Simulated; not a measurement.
# IrSn2, r2SCAN: a self-consistent calculation at fixed positions

Program: an electronic-structure code (development build), plane waves with its own PAW datasets. The cell is a crystal's, with a point defect. It was generated, and needn't be a real material.

## Input

Lengths are in Å, energies in eV and positions fractional. Keys for the starting density, mixing and convergence are left out.

```yaml
crystal:
  lattice:
    - [1.992724, 3.46836, 0.002547]
    - [-1.994046, 3.469124, 0.019898]
    - [-0.024544, 0.018331, 5.683647]
  atoms:
    - { symbol: Ir, position: [0.061883, 0.975388, 0.973151] }
    - { symbol: Sn, position: [0.296015, 0.303106, 0.241932] }
    - { symbol: Sn, position: [0.700373, 0.597914, 0.747148] }
kpoints:
  mp_grid: { grid: [5, 5, 3], shift: [0.5, 0.0, 0.0] }
magnetization:
  spin_polarized: false
scf:
  occupations: { method: fermi_dirac }
  lower_state_search: "off"
hamiltonian:
  pseudopotentials: { kind: paw }
  xc: r2scan
basis:
  ecutwfc: 500
```

## Result

- Free energy: -24025.3213 eV per cell, -8008.4404 eV per atom (its zero depends on the PAW datasets)
- Energy extrapolated to zero smearing: -24025.2907 eV per cell
- Valence electrons: 45
- k-points at the start of the run: 38
- Spin: not polarised

Electrons near each atom are the smooth valence density's integral over a sphere (radii in Å: Ir 1.40, Sn 1.40). The spheres may overlap, only waves up to 11 Å⁻¹ are summed, and the values aren't ionic charges.

| Atom | Electrons |
|---|---|
| Ir 1 | 16.18 |
| Sn 2 | 12.20 |
| Sn 3 | 12.30 |

Long-wave Fourier components of the smooth valence density, as its integral over the cell times exp(-iG·r), in electrons:

| h k l | d, Å | Re | Im |
|---|---|---|---|
| 0 0 1 | 5.683 | 14.7 | 2.47 |
| 1 1 0 | 3.469 | 1.00 | -6.08 |
| 0 1 0 | 3.457 | 0.89 | -1.61 |
| 1 0 0 | 3.456 | 5.17 | -4.42 |
| 1 1 1 | 2.969 | 21.9 | 3.72 |
| 0 1 1 | 2.968 | -2.84 | -1.28 |
| 1 0 -1 | 2.959 | 23.5 | -5.58 |
| 1 1 -1 | 2.952 | -3.56 | -7.66 |
| 1 0 1 | 2.947 | -5.76 | -2.87 |
| 0 1 -1 | 2.940 | 21.9 | 3.25 |
| 0 0 2 | 2.842 | -6.54 | 2.08 |
| 0 1 2 | 2.207 | 12.3 | 5.68 |
| 1 1 2 | 2.205 | 13.3 | 3.53 |
| 1 0 -2 | 2.200 | 8.88 | -4.61 |

This state isn't known to be the ground state.
